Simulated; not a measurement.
# B4V4, PBE: a self-consistent calculation at fixed positions

Program: an electronic-structure code (development build), plane waves with its own PAW datasets. The cell matches entry 2310100 of the Crystallography Open Database, at 1.029 times its volume per atom.

## Input

Lengths are in Å, energies in eV and positions fractional. Keys for the starting density, mixing and convergence are left out.

```yaml
crystal:
  lattice:
    - [1.56489611, 4.12425846, 0.0]
    - [3.12979222, -8.24851693, 0.0]
    - [0.0, 0.0, -3.00863898]
  atoms:
    - { symbol: B, position: [0.44, 0.28, 0.75] }
    - { symbol: B, position: [0.44, 0.78, 0.75] }
    - { symbol: B, position: [0.56, 0.22, 0.25] }
    - { symbol: B, position: [0.56, 0.72, 0.25] }
    - { symbol: V, position: [0.146, 0.427, 0.75], spin: 2, spin_axis: [0.69601, 0.68416, 0.21791] }
    - { symbol: V, position: [0.146, 0.927, 0.75], spin: 2, spin_axis: [-0.45047, -0.77701, -0.43969] }
    - { symbol: V, position: [0.854, 0.073, 0.25], spin: 2, spin_axis: [-0.74754, 0.64979, 0.13765] }
    - { symbol: V, position: [0.854, 0.573, 0.25], spin: 2, spin_axis: [-0.38984, -0.91892, -0.06017] }
kpoints:
  mp_grid: { grid: [6, 3, 6], shift: [0.0, 0.0, 0.0] }
magnetization:
  noncollinear: true
  spin_orbit: false
scf:
  occupations: { method: fermi_dirac, width: 0.015 }
hamiltonian:
  pseudopotentials: { kind: paw }
  xc: pbe
basis:
  ecutwfc: 420
```

## Result

- Free energy: -12279.8715 eV per cell, -1534.9839 eV per atom (its zero depends on the PAW datasets)
- Energy extrapolated to zero smearing: -12279.8703 eV per cell
- Valence electrons: 64
- k-points at the start of the run: 72
- Spin: spinor wavefunctions, with every site's spin moment under 0.01 μB

Electrons near each atom are the smooth valence density's integral over a sphere (radii in Å: B 1.15, V 1.40). The spheres may overlap, only waves up to 11 Å⁻¹ are summed, and the values aren't ionic charges.

| Atom | Electrons |
|---|---|
| B 1 | 3.25 |
| B 2 | 3.25 |
| B 3 | 3.25 |
| B 4 | 3.25 |
| V 5 | 12.59 |
| V 6 | 12.59 |
| V 7 | 12.59 |
| V 8 | 12.59 |

Long-wave Fourier components of the smooth valence density, as its integral over the cell times exp(-iG·r), in electrons:

| h k l | d, Å | Re | Im |
|---|---|---|---|
| 1 -2 0 | 4.124 | -4.70 | 0.00 |
| 0 2 0 | 2.926 | 14.9 | 0.00 |
| 1 0 0 | 2.926 | 14.9 | 0.00 |
| 1 -2 1 | 2.431 | 24.2 | 0.00 |
| 1 -2 -1 | 2.431 | -24.2 | 0.00 |
| 0 2 1 | 2.098 | -19.8 | 0.00 |
| 0 2 -1 | 2.098 | 19.8 | 0.00 |
| 1 0 1 | 2.098 | 19.8 | 0.00 |
| 1 0 -1 | 2.098 | -19.8 | 0.00 |
| 1 -4 0 | 2.066 | -22.6 | 0.00 |
| 2 -2 0 | 2.066 | -22.6 | 0.00 |
| 2 -4 0 | 2.062 | -20.0 | 0.00 |
| 1 -4 1 | 1.703 | 7.74 | 0.00 |
| 1 -4 -1 | 1.703 | -7.74 | 0.00 |

This state isn't known to be the ground state.
